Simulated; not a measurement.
# S6Sr2, PBE: a self-consistent calculation at fixed positions

Program: an electronic-structure code (development build), plane waves with its own PAW datasets. The cell is a known structure type with other elements put in, at an estimated volume. It was generated, and needn't be a real material.

## Input

Lengths are in Å, energies in eV and positions fractional. Keys for the starting density, mixing and convergence are left out.

```yaml
crystal:
  lattice:
    - [4.77117, 3.780007, 0.0]
    - [4.77117, -3.780007, 0.0]
    - [2.348843, 0.0, -5.414881]
  atoms:
    - { symbol: S, position: [0.0105, 0.0105, 0.6906] }
    - { symbol: S, position: [0.9895, 0.9895, 0.3094] }
    - { symbol: Sr, position: [0.3382, 0.3382, 0.8523] }
    - { symbol: Sr, position: [0.6618, 0.6618, 0.1477] }
    - { symbol: S, position: [0.3964, 0.8844, 0.6795] }
    - { symbol: S, position: [0.1156, 0.6036, 0.3205] }
    - { symbol: S, position: [0.6036, 0.1156, 0.3205] }
    - { symbol: S, position: [0.8844, 0.3964, 0.6795] }
kpoints:
  mp_grid: { grid: [3, 3, 4], shift: [0.0, 0.0, 0.5] }
magnetization:
  spin_polarized: false
scf:
  occupations: { method: fermi_dirac }
  lower_state_search: "off"
hamiltonian:
  pseudopotentials: { kind: paw }
  xc: pbe
basis:
  ecutwfc: 420
```

## Result

- Free energy: -12503.5109 eV per cell, -1562.9389 eV per atom (its zero depends on the PAW datasets)
- Energy extrapolated to zero smearing: -12503.4331 eV per cell
- Valence electrons: 56
- k-points at the start of the run: 12
- Spin: not polarised

Electrons near each atom are the smooth valence density's integral over a sphere (radii in Å: S 1.32, Sr 1.40). The spheres may overlap, only waves up to 11 Å⁻¹ are summed, and the values aren't ionic charges.

| Atom | Electrons |
|---|---|
| S 1 | 5.29 |
| S 2 | 5.29 |
| Sr 3 | 7.96 |
| Sr 4 | 7.96 |
| S 5 | 5.29 |
| S 6 | 5.29 |
| S 7 | 5.29 |
| S 8 | 5.29 |

Long-wave Fourier components of the smooth valence density, as the integral over the cell of the density times exp(-iG·r), in electrons:

| h k l | d, Å | Re | Im |
|---|---|---|---|
| 1 0 0 | 5.722 | 1.03 | 0.00 |
| 0 1 0 | 5.722 | 1.03 | 0.00 |
| 0 0 1 | 5.415 | -2.41 | 0.00 |
| 1 0 1 | 4.571 | 2.03 | 0.00 |
| 0 1 1 | 4.571 | 2.03 | 0.00 |
| 1 1 0 | 4.377 | -0.93 | 0.00 |
| 1 1 1 | 4.355 | 1.22 | 0.00 |
| 1 -1 0 | 3.780 | 4.39 | 0.00 |
| 1 0 -1 | 3.504 | -12.9 | 0.00 |
| 0 1 -1 | 3.504 | -12.9 | 0.00 |
| 1 -1 1 | 3.099 | 8.42 | 0.00 |
| 1 -1 -1 | 3.099 | 8.42 | 0.00 |
| 1 2 1 | 2.903 | 4.63 | 0.00 |
| 2 1 1 | 2.903 | 4.63 | 0.00 |

This state isn't known to be the ground state.
